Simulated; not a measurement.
# Ge4Mn4Yb2, PBE +U: a self-consistent calculation at fixed positions

Program: an electronic-structure code (development build), plane waves with its own PAW datasets. The cell matches entry 1521173 of the Crystallography Open Database, at 0.963 times its volume per atom.

## Input

Lengths are in Å, energies in eV and positions fractional. Keys for the starting density, mixing and convergence are left out.

```yaml
crystal:
  lattice:
    - [0.0, 0.0, 10.80318348]
    - [-3.99234347, 3.99234347, 0.0]
    - [1.99617174, 1.99617174, -5.40159174]
  atoms:
    - { symbol: Ge, position: [0.3863, 0.0, 0.0], spin: 0.0 }
    - { symbol: Ge, position: [0.8863, 0.5, 0.0], spin: 0.0 }
    - { symbol: Ge, position: [0.1137, 0.5, 0.0], spin: 0.0 }
    - { symbol: Ge, position: [0.6137, 0.0, 0.0], spin: 0.0 }
    - { symbol: Mn, position: [0.0, 0.75, 0.5], spin: 4.5 }
    - { symbol: Mn, position: [0.5, 0.25, 0.5], spin: 4.5 }
    - { symbol: Mn, position: [0.0, 0.25, 0.5], spin: 4.5 }
    - { symbol: Mn, position: [0.5, 0.75, 0.5], spin: 4.5 }
    - { symbol: Yb, position: [0.0, 0.0, 0.0], spin: 1.0 }
    - { symbol: Yb, position: [0.5, 0.5, 0.0], spin: 1.0 }
kpoints:
  mp_grid: { grid: [4, 3, 6], shift: [0.5, 0.5, 0.5] }
magnetization:
  spin_polarized: true
scf:
  occupations: { method: fermi_dirac }
  lower_state_search: full
hamiltonian:
  pseudopotentials: { kind: paw }
  xc: pbe
  hubbard:
    projectors: atomic
    sites:
      - { species: Mn, l: d, u_eff: 6.54 }
      - { species: Yb, l: f, u_eff: 6.71 }
basis:
  ecutwfc: 420
```

## Result

- Free energy: -60355.1748 eV per cell, -6035.5175 eV per atom (its zero depends on the PAW datasets)
- Energy extrapolated to zero smearing: -60355.1281 eV per cell
- Valence electrons: 164
- k-points at the start of the run: 36 (the crystal's symmetry wasn't imposed)
- Spin: collinear
- Total spin moment of the cell: about 1.3 μB

Electrons near each atom are the smooth valence density's integral over a sphere (radii in Å: Ge 1.40, Mn 1.40, Yb 1.40). The spheres may overlap, only waves up to 11 Å⁻¹ are summed, and the values aren't ionic charges. The spin moments are the program's own, from other spheres that don't overlap.

| Atom | Electrons | Spin moment, μB |
|---|---|---|
| Ge 1 | 13.43 | -0.01 |
| Ge 2 | 13.43 | -0.01 |
| Ge 3 | 13.43 | -0.01 |
| Ge 4 | 13.43 | -0.01 |
| Mn 5 | 14.41 | 4.17 |
| Mn 6 | 14.41 | 4.17 |
| Mn 7 | 14.59 | -3.49 |
| Mn 8 | 14.59 | -3.49 |
| Yb 9 | 22.25 | 0.01 |
| Yb 10 | 22.25 | 0.01 |

Long-wave Fourier components of the smooth valence density, as its integral over the cell times exp(-iG·r), in electrons:

| h k l | d, Å | Re | Im |
|---|---|---|---|
| 2 0 -1 | 5.402 | -3.73 | 0.00 |
| 1 1 0 | 3.745 | 4.18 | -0.26 |
| 1 -1 0 | 3.745 | 4.18 | 0.26 |
| 1 1 -1 | 3.745 | 4.18 | 0.26 |
| 1 -1 -1 | 3.745 | 4.18 | -0.26 |
| 0 0 1 | 2.823 | 29.4 | 0.00 |
| 0 2 0 | 2.823 | 29.2 | 0.00 |
| 4 0 -2 | 2.701 | 34.3 | 0.00 |
| 3 1 -1 | 2.674 | 50.4 | 0.22 |
| 3 -1 -1 | 2.674 | 50.4 | -0.22 |
| 3 1 -2 | 2.674 | 50.4 | -0.22 |
| 3 -1 -2 | 2.674 | 50.4 | 0.22 |
| 2 0 0 | 2.502 | 70.7 | 0.00 |
| 2 0 -2 | 2.502 | 70.7 | 0.00 |

This state isn't known to be the ground state.
